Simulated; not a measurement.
# Cr2O2Cl, LDA: a self-consistent calculation at fixed positions

Program: an electronic-structure code (development build), plane waves with its own PAW datasets. The cell is a crystal's, with a point defect. It was generated, and needn't be a real material.

## Input

Lengths are in Å, energies in eV and positions fractional. Keys for the starting density, mixing and convergence are left out.

```yaml
crystal:
  lattice:
    - [3.8157, -0.001552, -0.018819]
    - [-0.001299, 3.108893, -0.014889]
    - [-0.040728, -0.038513, 8.068879]
  atoms:
    - { symbol: Cr, position: [0.256492, 0.240049, 0.108953] }
    - { symbol: Cr, position: [0.762581, 0.732654, 0.885799] }
    - { symbol: O, position: [0.252132, 0.763728, 0.967897] }
    - { symbol: O, position: [0.702311, 0.315529, 0.023919] }
    - { symbol: Cl, position: [0.287563, 0.757578, 0.319901] }
kpoints:
  mp_grid: { grid: [5, 6, 3], shift: [0.5, 0.0, 0.0] }
magnetization:
  spin_polarized: false
scf:
  occupations: { method: fermi_dirac, width: 0.0539 }
  lower_state_search: "off"
hamiltonian:
  pseudopotentials: { kind: paw }
  xc: lda
basis:
  ecutwfc: 420
```

## Result

- Free energy: -8798.5012 eV per cell, -1759.7002 eV per atom (its zero depends on the PAW datasets)
- Energy extrapolated to zero smearing: -8798.4437 eV per cell
- Valence electrons: 47
- k-points at the start of the run: 46
- Spin: not polarised

Electrons near each atom are the smooth valence density's integral over a sphere (radii in Å: Cr 1.40, O 0.95, Cl 1.28). The spheres may overlap, only waves up to 11 Å⁻¹ are summed, and the values aren't ionic charges.

| Atom | Electrons |
|---|---|
| Cr 1 | 14.25 |
| Cr 2 | 14.00 |
| O 3 | 5.74 |
| O 4 | 5.76 |
| Cl 5 | 6.25 |

Long-wave Fourier components of the smooth valence density, as its integral over the cell times exp(-iG·r), in electrons:

| h k l | d, Å | Re | Im |
|---|---|---|---|
| 0 0 1 | 8.068 | 28.5 | -5.17 |
| 0 0 2 | 4.034 | 10.2 | 4.31 |
| 1 0 0 | 3.816 | -2.21 | -4.70 |
| 1 0 -1 | 3.463 | 14.2 | -0.58 |
| 1 0 1 | 3.436 | -15.7 | 3.13 |
| 0 1 0 | 3.109 | -1.72 | 4.00 |
| 0 1 -1 | 2.910 | 8.38 | -0.39 |
| 0 1 1 | 2.892 | -11.8 | -2.10 |
| 1 0 -2 | 2.786 | 11.7 | 0.54 |
| 1 0 2 | 2.758 | -13.0 | 2.28 |
| 0 0 3 | 2.689 | 1.15 | 1.03 |
| 0 1 -2 | 2.474 | 19.1 | -1.21 |
| 0 1 2 | 2.451 | -21.3 | -2.58 |
| 1 -1 0 | 2.411 | 6.86 | -4.68 |

This state isn't known to be the ground state.
